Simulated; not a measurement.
# SnCoS4Cu2, a composed functional: a self-consistent calculation at fixed positions

Program: an electronic-structure code (development build), plane waves with its own PAW datasets. The cell is strained, with displaced atoms. It was generated, and needn't be a real material.

## Input

Lengths are in Å, energies in eV and positions fractional. Keys for the starting density, mixing and convergence are left out.

```yaml
crystal:
  lattice:
    - [0.00567, 5.449045, -0.039072]
    - [5.473385, 0.00567, 0.000671]
    - [2.738856, 2.766422, -5.369556]
  atoms:
    - { symbol: Sn, position: [0.528449, 0.49331, 0.982389] }
    - { symbol: Co, position: [0.015867, 0.981055, 0.00612] }
    - { symbol: S, position: [0.394341, 0.403233, 0.710463] }
    - { symbol: S, position: [0.625608, 0.115765, 0.270441] }
    - { symbol: S, position: [0.892081, 0.911481, 0.713596] }
    - { symbol: S, position: [0.123769, 0.627451, 0.264845] }
    - { symbol: Cu, position: [0.71886, 0.255313, 0.516983] }
    - { symbol: Cu, position: [0.230341, 0.75389, 0.51114] }
kpoints:
  mp_grid: { grid: [4, 4, 4], shift: [0.5, 0.5, 0.0] }
magnetization:
  spin_polarized: false
scf:
  occupations: { method: fermi_dirac }
  lower_state_search: "off"
hamiltonian:
  pseudopotentials: { kind: paw }
  xc: { exchange: { rpw86: 0.75, slater: 0.25 }, correlation: lyp }
basis:
  ecutwfc: 420
```

## Result

- Free energy: -27980.9897 eV per cell, -3497.6237 eV per atom (its zero depends on the PAW datasets)
- Energy extrapolated to zero smearing: -27980.8427 eV per cell
- Valence electrons: 93
- k-points at the start of the run: 32
- Spin: not polarised

Electrons near each atom are the smooth valence density's integral over a sphere (radii in Å: Sn 1.40, Co 1.39, S 1.32, Cu 1.40). The spheres may overlap, only waves up to 11 Å⁻¹ are summed, and the values aren't ionic charges.

| Atom | Electrons |
|---|---|
| Sn 1 | 12.36 |
| Co 2 | 16.38 |
| S 3 | 5.56 |
| S 4 | 5.41 |
| S 5 | 5.47 |
| S 6 | 5.40 |
| Cu 7 | 18.96 |
| Cu 8 | 18.87 |

Long-wave Fourier components of the smooth valence density, as its integral over the cell times exp(-iG·r), in electrons:

| h k l | d, Å | Re | Im |
|---|---|---|---|
| 0 0 1 | 5.350 | -11.1 | 3.47 |
| 1 0 1 | 4.884 | 4.67 | -1.43 |
| 0 1 0 | 4.873 | 4.15 | 1.38 |
| 0 1 1 | 4.872 | 5.22 | -0.43 |
| 1 0 0 | 4.827 | 2.95 | 0.33 |
| 1 1 1 | 3.865 | -8.35 | -1.94 |
| 1 -1 0 | 3.857 | -8.35 | -10.4 |
| 1 1 2 | 3.148 | 50.7 | -12.6 |
| 1 -1 1 | 3.144 | 49.3 | 9.83 |
| 1 1 0 | 3.118 | 52.0 | 13.9 |
| 1 -1 -1 | 3.114 | 48.6 | -7.99 |
| 1 0 2 | 3.004 | 4.13 | -2.66 |
| 0 1 -1 | 2.989 | 3.70 | 2.66 |
| 0 1 2 | 2.988 | 3.38 | -1.22 |

This state isn't known to be the ground state.
